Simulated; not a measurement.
# SeMn, a composed functional: a self-consistent calculation at fixed positions

Program: an electronic-structure code (development build), plane waves with its own PAW datasets. The cell is a known structure type with other elements put in, at an estimated volume. It was generated, and needn't be a real material.

## Input

Lengths are in Å, energies in eV and positions fractional. Keys for the starting density, mixing and convergence are left out.

```yaml
crystal:
  lattice:
    - [0.0, 2.751531, 2.751531]
    - [2.751531, 0.0, 2.751531]
    - [2.751531, 2.751531, 0.0]
  atoms:
    - { symbol: Se, position: [0.5, 0.5, 0.5] }
    - { symbol: Mn, position: [0.0, 0.0, 0.0] }
kpoints:
  mp_grid: { grid: [3, 3, 3], shift: [0, 0, 0] }
magnetization:
  spin_polarized: false
scf:
  occupations: { method: gaussian, width: 0.2675 }
hamiltonian:
  pseudopotentials: { kind: paw }
  xc:
    exchange: pbe
    correlation: pbe
    exx: { coeff: 0.328, omega: 0.223 }
basis:
  ecutwfc: 420
```

## Result

The hybrid ran on the mesh above. Its free energy and density were then corrected to a 6×6×6 mesh, by adding the change that a PBE run showed between the two meshes.

- Free energy: -9365.4632 eV per cell, -4682.7316 eV per atom (its zero depends on the PAW datasets)
- Valence electrons: 31
- k-points at the start of the run: 4
- Spin: not polarised

Electrons near each atom are the smooth valence density's integral over a sphere (radii in Å: Se 1.40, Mn 1.40). The spheres may overlap, only waves up to 11 Å⁻¹ are summed, and the values aren't ionic charges.

| Atom | Electrons |
|---|---|
| Se 1 | 15.02 |
| Mn 2 | 13.88 |

Long-wave Fourier components of the smooth valence density, as its integral over the cell times exp(-iG·r), in electrons:

| h k l | d, Å | Re | Im |
|---|---|---|---|
| 0 0 1 | 3.177 | -0.57 | 0.00 |
| 0 1 0 | 3.177 | -0.57 | 0.00 |
| 1 0 0 | 3.177 | -0.57 | 0.00 |
| 1 1 1 | 3.177 | -0.57 | 0.00 |
| 0 1 1 | 2.752 | 20.0 | 0.00 |
| 1 0 1 | 2.752 | 20.0 | 0.00 |
| 1 1 0 | 2.752 | 20.0 | 0.00 |
| 0 1 -1 | 1.946 | 14.9 | 0.00 |
| 1 0 -1 | 1.946 | 14.9 | 0.00 |
| 1 1 2 | 1.946 | 14.9 | 0.00 |
| 1 -1 0 | 1.946 | 14.9 | 0.00 |
| 1 2 1 | 1.946 | 14.9 | 0.00 |
| 2 1 1 | 1.946 | 14.9 | 0.00 |
| 0 1 2 | 1.659 | -0.23 | 0.00 |

A later search on this cell and these settings reached a state 332 meV per atom lower, so the state above isn't the ground state.
